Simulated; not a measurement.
# Ir4HgGe2, a composed functional: a self-consistent calculation at fixed positions

Program: an electronic-structure code (development build), plane waves with its own PAW datasets. The cell is a known structure type with other elements put in, at an estimated volume. It was generated, and needn't be a real material.

## Input

Lengths are in Å, energies in eV and positions fractional. Keys for the starting density, mixing and convergence are left out.

```yaml
crystal:
  lattice:
    - [2.34038389, 4.0536634, 0.0]
    - [-2.34038389, 4.0536634, 0.0]
    - [0.0, -2.70243993, 7.42214827]
  atoms:
    - { symbol: Ir, position: [0.3891, 0.3891, 0.1673] }
    - { symbol: Ir, position: [0.6109, 0.6109, 0.8327] }
    - { symbol: Hg, position: [0.0, 0.0, 0.0] }
    - { symbol: Ge, position: [0.0883, 0.0883, 0.2649] }
    - { symbol: Ge, position: [0.9117, 0.9117, 0.7351] }
    - { symbol: Ir, position: [0.208, 0.208, 0.624] }
    - { symbol: Ir, position: [0.792, 0.792, 0.376] }
kpoints:
  mp_grid: { grid: [5, 5, 3], shift: [0.5, 0.5, 0.0] }
magnetization:
  spin_polarized: false
scf:
  occupations: { method: cold, width: 0.1832 }
  lower_state_search: "off"
hamiltonian:
  pseudopotentials: { kind: paw }
  xc: { exchange: pbe, correlation: pbe }
basis:
  ecutwfc: 420
```

## Result

- Free energy: -70132.1924 eV per cell, -10018.8846 eV per atom (its zero depends on the PAW datasets)
- Energy extrapolated to zero smearing: -70132.1933 eV per cell
- Valence electrons: 116
- k-points at the start of the run: 24
- Spin: not polarised

Electrons near each atom are the smooth valence density's integral over a sphere (radii in Å: Ir 1.40, Hg 1.40, Ge 1.40). The spheres may overlap, only waves up to 11 Å⁻¹ are summed, and the values aren't ionic charges.

| Atom | Electrons |
|---|---|
| Ir 1 | 15.56 |
| Ir 2 | 15.56 |
| Hg 3 | 19.65 |
| Ge 4 | 13.93 |
| Ge 5 | 13.93 |
| Ir 6 | 15.52 |
| Ir 7 | 15.52 |

Long-wave Fourier components of the smooth valence density, as its integral over the cell times exp(-iG·r), in electrons:

| h k l | d, Å | Re | Im |
|---|---|---|---|
| 0 0 1 | 7.422 | 9.17 | 0.00 |
| 1 1 -1 | 3.988 | 21.1 | 0.00 |
| 0 1 0 | 3.988 | 21.1 | 0.00 |
| 1 0 0 | 3.988 | 21.1 | 0.00 |
| 0 1 -1 | 3.809 | 7.81 | 0.00 |
| 1 1 0 | 3.809 | 7.81 | 0.00 |
| 1 0 -1 | 3.809 | 7.81 | 0.00 |
| 0 0 2 | 3.711 | -18.2 | 0.00 |
| 0 1 1 | 3.277 | -8.41 | 0.00 |
| 1 1 -2 | 3.277 | -8.41 | 0.00 |
| 1 0 1 | 3.277 | -8.41 | 0.00 |
| 0 1 -2 | 2.998 | 32.2 | 0.00 |
| 1 1 1 | 2.998 | 32.2 | 0.00 |
| 1 0 -2 | 2.998 | 32.2 | 0.00 |

This state isn't known to be the ground state.
